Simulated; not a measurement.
# CoBr2, r2SCAN: a self-consistent calculation at fixed positions

Program: an electronic-structure code (development build), plane waves with its own PAW datasets. The cell is a known structure type with other elements put in, then strained and with its atoms displaced. It was generated, and needn't be a real material.

## Input

Lengths are in Å, energies in eV and positions fractional. Keys for the starting density, mixing and convergence are left out.

```yaml
crystal:
  lattice:
    - [1.823581, 3.149806, -0.001426]
    - [-1.826243, 3.151343, 0.008047]
    - [-0.015908, 0.006419, 6.13083]
  atoms:
    - { symbol: Co, position: [0.852328, 0.101295, 0.010696] }
    - { symbol: Br, position: [0.271339, 0.427668, 0.225094] }
    - { symbol: Br, position: [0.607086, 0.773954, 0.716852] }
kpoints:
  mp_grid: { grid: [6, 6, 3], shift: [0.0, 0.0, 0.5] }
magnetization:
  spin_polarized: false
scf:
  occupations: { method: cold, width: 0.0113 }
  lower_state_search: "off"
hamiltonian:
  pseudopotentials: { kind: paw }
  xc: r2scan
basis:
  ecutwfc: 500
```

## Result

- Free energy: -10717.2759 eV per cell, -3572.4253 eV per atom (its zero depends on the PAW datasets)
- Energy extrapolated to zero smearing: -10717.2759 eV per cell
- Valence electrons: 31
- k-points at the start of the run: 56
- Spin: not polarised

Electrons near each atom are the smooth valence density's integral over a sphere (radii in Å: Co 1.39, Br 1.40). The spheres may overlap, only waves up to 11 Å⁻¹ are summed, and the values aren't ionic charges.

| Atom | Electrons |
|---|---|
| Co 1 | 16.32 |
| Br 2 | 6.17 |
| Br 3 | 6.04 |

Long-wave Fourier components of the smooth valence density, as the integral over the cell of the density times exp(-iG·r), in electrons:

| h k l | d, Å | Re | Im |
|---|---|---|---|
| 0 0 1 | 6.131 | 15.2 | -1.02 |
| 0 1 0 | 3.159 | 8.01 | -5.93 |
| 1 0 0 | 3.157 | 4.84 | 9.14 |
| 1 1 0 | 3.151 | 9.03 | 4.54 |
| 0 0 2 | 3.065 | 7.04 | -3.88 |
| 0 1 1 | 2.815 | 5.28 | -5.96 |
| 1 0 -1 | 2.811 | 10.8 | 11.1 |
| 1 1 1 | 2.805 | 16.0 | 2.39 |
| 1 0 1 | 2.803 | 4.26 | 6.95 |
| 0 1 -1 | 2.802 | 13.2 | -9.69 |
| 1 1 -1 | 2.800 | 7.59 | 6.06 |
| 0 1 2 | 2.206 | 8.63 | -7.62 |
| 1 0 -2 | 2.203 | 6.10 | 9.16 |
| 1 1 2 | 2.199 | 11.4 | 1.77 |

This state isn't known to be the ground state. Spin polarisation was switched off, and a magnetic state may lie much lower.
